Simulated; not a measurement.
# Ca4Au4Pb2, PBEsol: a self-consistent calculation at fixed positions

Program: an electronic-structure code (development build), plane waves with its own PAW datasets. The cell is strained, with displaced atoms. It was generated, and needn't be a real material.

## Input

Lengths are in Å, energies in eV and positions fractional. Keys for the starting density, mixing and convergence are left out.

```yaml
crystal:
  lattice:
    - [8.187265, -0.026557, 0.035088]
    - [-0.026557, 8.275379, 0.048837]
    - [0.016699, 0.023242, 3.917356]
  atoms:
    - { symbol: Ca, position: [0.182119, 0.670817, 0.435752] }
    - { symbol: Ca, position: [0.322094, 0.16368, 0.494932] }
    - { symbol: Ca, position: [0.830393, 0.356821, 0.500681] }
    - { symbol: Ca, position: [0.686538, 0.793264, 0.472938] }
    - { symbol: Au, position: [0.639543, 0.131214, 0.956729] }
    - { symbol: Au, position: [0.865694, 0.654823, 0.018819] }
    - { symbol: Au, position: [0.354913, 0.846721, 0.961973] }
    - { symbol: Au, position: [0.14058, 0.360457, 0.022899] }
    - { symbol: Pb, position: [0.003467, 0.986704, 0.0178] }
    - { symbol: Pb, position: [0.499836, 0.489991, 0.060588] }
kpoints:
  mp_grid: { grid: [3, 2, 5], shift: [0.0, 0.5, 0.5] }
magnetization:
  spin_polarized: false
scf:
  occupations: { method: cold, width: 0.0228 }
  lower_state_search: "off"
hamiltonian:
  pseudopotentials: { kind: paw }
  xc: pbesol
basis:
  ecutwfc: 420
```

## Result

- Free energy: -82718.8318 eV per cell, -8271.8832 eV per atom (its zero depends on the PAW datasets)
- Energy extrapolated to zero smearing: -82718.8316 eV per cell
- Valence electrons: 144
- k-points at the start of the run: 15
- Spin: not polarised

Electrons near each atom are the smooth valence density's integral over a sphere (radii in Å: Ca 1.40, Au 1.40, Pb 1.40). The spheres may overlap, only waves up to 11 Å⁻¹ are summed, and the values aren't ionic charges.

| Atom | Electrons |
|---|---|
| Ca 1 | 8.50 |
| Ca 2 | 8.41 |
| Ca 3 | 8.40 |
| Ca 4 | 8.53 |
| Au 5 | 17.74 |
| Au 6 | 17.90 |
| Au 7 | 17.82 |
| Au 8 | 17.80 |
| Pb 9 | 11.99 |
| Pb 10 | 12.01 |

Long-wave Fourier components of the smooth valence density, as its integral over the cell times exp(-iG·r), in electrons:

| h k l | d, Å | Re | Im |
|---|---|---|---|
| 0 1 0 | 8.275 | -2.01 | 4.67 |
| 1 0 0 | 8.187 | 1.46 | -1.25 |
| 1 -1 0 | 5.839 | -8.25 | -2.55 |
| 1 1 0 | 5.801 | -10.9 | 1.53 |
| 0 2 0 | 4.137 | -9.54 | 1.13 |
| 2 0 0 | 4.093 | -8.79 | 0.65 |
| 0 0 1 | 3.917 | 47.4 | -5.11 |
| 1 -2 0 | 3.702 | -22.0 | -2.89 |
| 1 2 0 | 3.683 | 21.8 | 3.83 |
| 2 -1 0 | 3.679 | 24.6 | 1.40 |
| 2 1 0 | 3.660 | -24.9 | -2.86 |
| 0 1 1 | 3.557 | 5.40 | 10.9 |
| 1 0 1 | 3.545 | -0.79 | -5.94 |
| 0 1 -1 | 3.524 | -0.32 | -7.99 |

This state isn't known to be the ground state.
